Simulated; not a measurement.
# C2IrLa2, PBE: a self-consistent calculation at fixed positions

Program: an electronic-structure code (development build), plane waves with its own PAW datasets. The cell is a known structure type with other elements put in, then strained and with its atoms displaced. It was generated, and needn't be a real material.

## Input

Lengths are in Å, energies in eV and positions fractional. Keys for the starting density, mixing and convergence are left out.

```yaml
crystal:
  lattice:
    - [-0.014602, 3.730369, -8.7e-05]
    - [3.723335, -0.014602, -0.000586]
    - [1.855417, 1.85804, -6.660226]
  atoms:
    - { symbol: C, position: [0.161688, 0.139314, 0.672202] }
    - { symbol: C, position: [0.839739, 0.819992, 0.331988] }
    - { symbol: Ir, position: [0.020886, 0.999539, 0.989043] }
    - { symbol: La, position: [0.354323, 0.346804, 0.291208] }
    - { symbol: La, position: [0.612646, 0.653096, 0.717756] }
kpoints:
  mp_grid: { grid: [5, 5, 3], shift: [0.5, 0.0, 0.5] }
magnetization:
  spin_polarized: false
scf:
  occupations: { method: fermi_dirac }
  lower_state_search: "off"
hamiltonian:
  pseudopotentials: { kind: paw }
  xc: pbe
basis:
  ecutwfc: 420
```

## Result

- Free energy: -24936.9410 eV per cell, -4987.3882 eV per atom (its zero depends on the PAW datasets)
- Energy extrapolated to zero smearing: -24936.8731 eV per cell
- Valence electrons: 47
- k-points at the start of the run: 38
- Spin: not polarised

Electrons near each atom are the smooth valence density's integral over a sphere (radii in Å: C 1.06, Ir 1.40, La 1.40). The spheres may overlap, only waves up to 11 Å⁻¹ are summed, and the values aren't ionic charges.

| Atom | Electrons |
|---|---|
| C 1 | 3.66 |
| C 2 | 3.57 |
| Ir 3 | 15.90 |
| La 4 | 8.33 |
| La 5 | 8.36 |

Long-wave Fourier components of the smooth valence density, as its integral over the cell times exp(-iG·r), in electrons:

| h k l | d, Å | Re | Im |
|---|---|---|---|
| 0 0 1 | 6.660 | 7.57 | 1.20 |
| 1 0 1 | 3.592 | 8.53 | -1.23 |
| 1 0 0 | 3.592 | 7.22 | -2.29 |
| 0 1 1 | 3.586 | 7.14 | 1.33 |
| 0 1 0 | 3.586 | 8.53 | 0.44 |
| 0 0 2 | 3.330 | -0.37 | 2.10 |
| 1 0 2 | 2.856 | 11.9 | 0.54 |
| 1 0 -1 | 2.856 | 11.1 | -1.09 |
| 0 1 2 | 2.853 | 11.3 | 0.51 |
| 0 1 -1 | 2.853 | 11.8 | -1.07 |
| 1 -1 0 | 2.646 | 18.7 | -1.08 |
| 1 1 1 | 2.625 | 18.7 | 0.42 |
| 1 -1 -1 | 2.459 | 5.39 | -1.42 |
| 1 -1 1 | 2.459 | 4.08 | -0.37 |

This state isn't known to be the ground state.
